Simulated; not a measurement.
# Si2K3NaO8, PBE: a self-consistent calculation at fixed positions

Program: an electronic-structure code (development build), plane waves with its own PAW datasets. The cell is a known structure type with other elements put in, then strained and with its atoms displaced. It was generated, and needn't be a real material.

## Input

Lengths are in Å, energies in eV and positions fractional. Keys for the starting density, mixing and convergence are left out.

```yaml
crystal:
  lattice:
    - [5.761581, 0.007941, -0.131637]
    - [-2.873914, 5.036679, 0.033815]
    - [-0.168325, -0.047253, 7.294183]
  atoms:
    - { symbol: Si, position: [0.317709, 0.668985, 0.281025] }
    - { symbol: Si, position: [0.661572, 0.292819, 0.75214] }
    - { symbol: K, position: [0.340621, 0.694833, 0.807312] }
    - { symbol: K, position: [0.657178, 0.325552, 0.185532] }
    - { symbol: K, position: [0.008247, 0.999488, 0.481149] }
    - { symbol: Na, position: [0.037315, 0.029067, 0.995649] }
    - { symbol: O, position: [0.295914, 0.639747, 0.477539] }
    - { symbol: O, position: [0.650225, 0.327388, 0.5019] }
    - { symbol: O, position: [0.240548, 0.40744, 0.197855] }
    - { symbol: O, position: [0.612811, 0.802105, 0.209356] }
    - { symbol: O, position: [0.178622, 0.809263, 0.196285] }
    - { symbol: O, position: [0.385684, 0.167538, 0.802634] }
    - { symbol: O, position: [0.819038, 0.649024, 0.789232] }
    - { symbol: O, position: [0.8142, 0.180967, 0.817693] }
kpoints:
  mp_grid: { grid: [4, 4, 3], shift: [0.0, 0.5, 0.0] }
magnetization:
  spin_polarized: false
scf:
  occupations: { method: gaussian, width: 0.0583 }
  lower_state_search: "off"
hamiltonian:
  pseudopotentials: { kind: paw }
  xc: pbe
basis:
  ecutwfc: 420
```

## Result

- Free energy: -11909.8117 eV per cell, -850.7008 eV per atom (its zero depends on the PAW datasets)
- Energy extrapolated to zero smearing: -11909.7813 eV per cell
- Valence electrons: 92
- k-points at the start of the run: 24
- Spin: not polarised

Electrons near each atom are the smooth valence density's integral over a sphere (radii in Å: Si 1.40, K 1.40, Na 1.40, O 0.95). The spheres may overlap, only waves up to 11 Å⁻¹ are summed, and the values aren't ionic charges.

| Atom | Electrons |
|---|---|
| Si 1 | 9.86 |
| Si 2 | 8.29 |
| K 3 | 7.90 |
| K 4 | 7.93 |
| K 5 | 7.83 |
| Na 6 | 8.44 |
| O 7 | 5.82 |
| O 8 | 5.48 |
| O 9 | 5.78 |
| O 10 | 5.66 |
| O 11 | 5.80 |
| O 12 | 5.88 |
| O 13 | 5.50 |
| O 14 | 5.95 |

Long-wave Fourier components of the smooth valence density, as its integral over the cell times exp(-iG·r), in electrons:

| h k l | d, Å | Re | Im |
|---|---|---|---|
| 0 0 1 | 7.288 | 5.29 | -1.37 |
| 0 1 0 | 5.040 | 2.29 | 0.09 |
| 1 0 0 | 5.004 | -1.12 | -3.77 |
| 1 -1 0 | 4.994 | -0.26 | -1.79 |
| 1 0 -1 | 4.217 | 8.91 | -1.46 |
| 1 -1 -1 | 4.186 | -1.14 | 1.71 |
| 0 1 -1 | 4.170 | 1.20 | -4.98 |
| 0 1 1 | 4.121 | 10.3 | 1.42 |
| 1 -1 1 | 4.057 | 8.10 | -2.03 |
| 1 0 1 | 4.039 | -2.82 | 0.64 |
| 0 0 2 | 3.644 | -12.7 | 3.96 |
| 1 0 -2 | 3.013 | 13.1 | -3.45 |
| 1 -1 -2 | 2.992 | 13.8 | 0.19 |
| 0 1 -2 | 2.971 | 10.4 | -7.68 |

This state isn't known to be the ground state.
